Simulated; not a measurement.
# Sr3As3Na3, r2SCAN: a self-consistent calculation at fixed positions

Program: an electronic-structure code (development build), plane waves with its own PAW datasets. The cell is strained, with displaced atoms. It was generated, and needn't be a real material.

## Input

Lengths are in Å, energies in eV and positions fractional. Keys for the starting density, mixing and convergence are left out.

```yaml
crystal:
  lattice:
    - [3.985208, 6.898412, 0.001143]
    - [-3.965342, 6.886943, -0.00144]
    - [0.001513, -0.000101, 4.667945]
  atoms:
    - { symbol: Sr, position: [0.600267, 0.432401, 0.495774] }
    - { symbol: Sr, position: [0.412319, 0.002384, 0.50002] }
    - { symbol: Sr, position: [0.997986, 0.596092, 0.485338] }
    - { symbol: As, position: [0.015351, 0.980232, 0.493341] }
    - { symbol: As, position: [0.340491, 0.311534, 0.014508] }
    - { symbol: As, position: [0.685647, 0.661743, 0.960875] }
    - { symbol: Na, position: [0.231578, 0.763433, 0.018559] }
    - { symbol: Na, position: [0.760813, 0.994319, 0.97157] }
    - { symbol: Na, position: [0.004632, 0.228982, 0.998553] }
kpoints:
  mp_grid: { grid: [3, 3, 4], shift: [0.0, 0.0, 0.0] }
magnetization:
  spin_polarized: false
scf:
  occupations: { method: tetrahedron }
  lower_state_search: "off"
hamiltonian:
  pseudopotentials: { kind: paw }
  xc: r2scan
basis:
  ecutwfc: 500
```

## Result

- Free energy: -29734.1827 eV per cell, -3303.7981 eV per atom (its zero depends on the PAW datasets)
- Valence electrons: 102
- k-points at the start of the run: 19
- Spin: not polarised

Electrons near each atom are the smooth valence density's integral over a sphere (radii in Å: Sr 1.40, As 1.40, Na 1.40). The spheres may overlap, only waves up to 11 Å⁻¹ are summed, and the values aren't ionic charges.

| Atom | Electrons |
|---|---|
| Sr 1 | 7.97 |
| Sr 2 | 8.00 |
| Sr 3 | 8.01 |
| As 4 | 14.08 |
| As 5 | 14.02 |
| As 6 | 14.08 |
| Na 7 | 8.33 |
| Na 8 | 8.32 |
| Na 9 | 8.32 |

Long-wave Fourier components of the smooth valence density, as the integral over the cell of the density times exp(-iG·r), in electrons:

| h k l | d, Å | Re | Im |
|---|---|---|---|
| 1 0 0 | 6.896 | 5.25 | 0.13 |
| 1 1 0 | 6.893 | 1.36 | -0.60 |
| 0 1 0 | 6.879 | 5.26 | 2.14 |
| 0 0 1 | 4.668 | 14.9 | 1.16 |
| 2 1 0 | 3.983 | 23.7 | -3.36 |
| 1 -1 0 | 3.975 | 23.0 | -5.57 |
| 1 2 0 | 3.974 | 19.8 | 6.82 |
| 1 0 1 | 3.866 | -15.7 | -0.33 |
| 1 1 -1 | 3.865 | -15.1 | 2.99 |
| 1 1 1 | 3.865 | -10.4 | -1.05 |
| 1 0 -1 | 3.865 | -4.41 | 2.48 |
| 0 1 -1 | 3.864 | -6.83 | -3.41 |
| 0 1 1 | 3.861 | -11.4 | -2.99 |
| 2 0 0 | 3.448 | 1.24 | -1.35 |

This state isn't known to be the ground state.
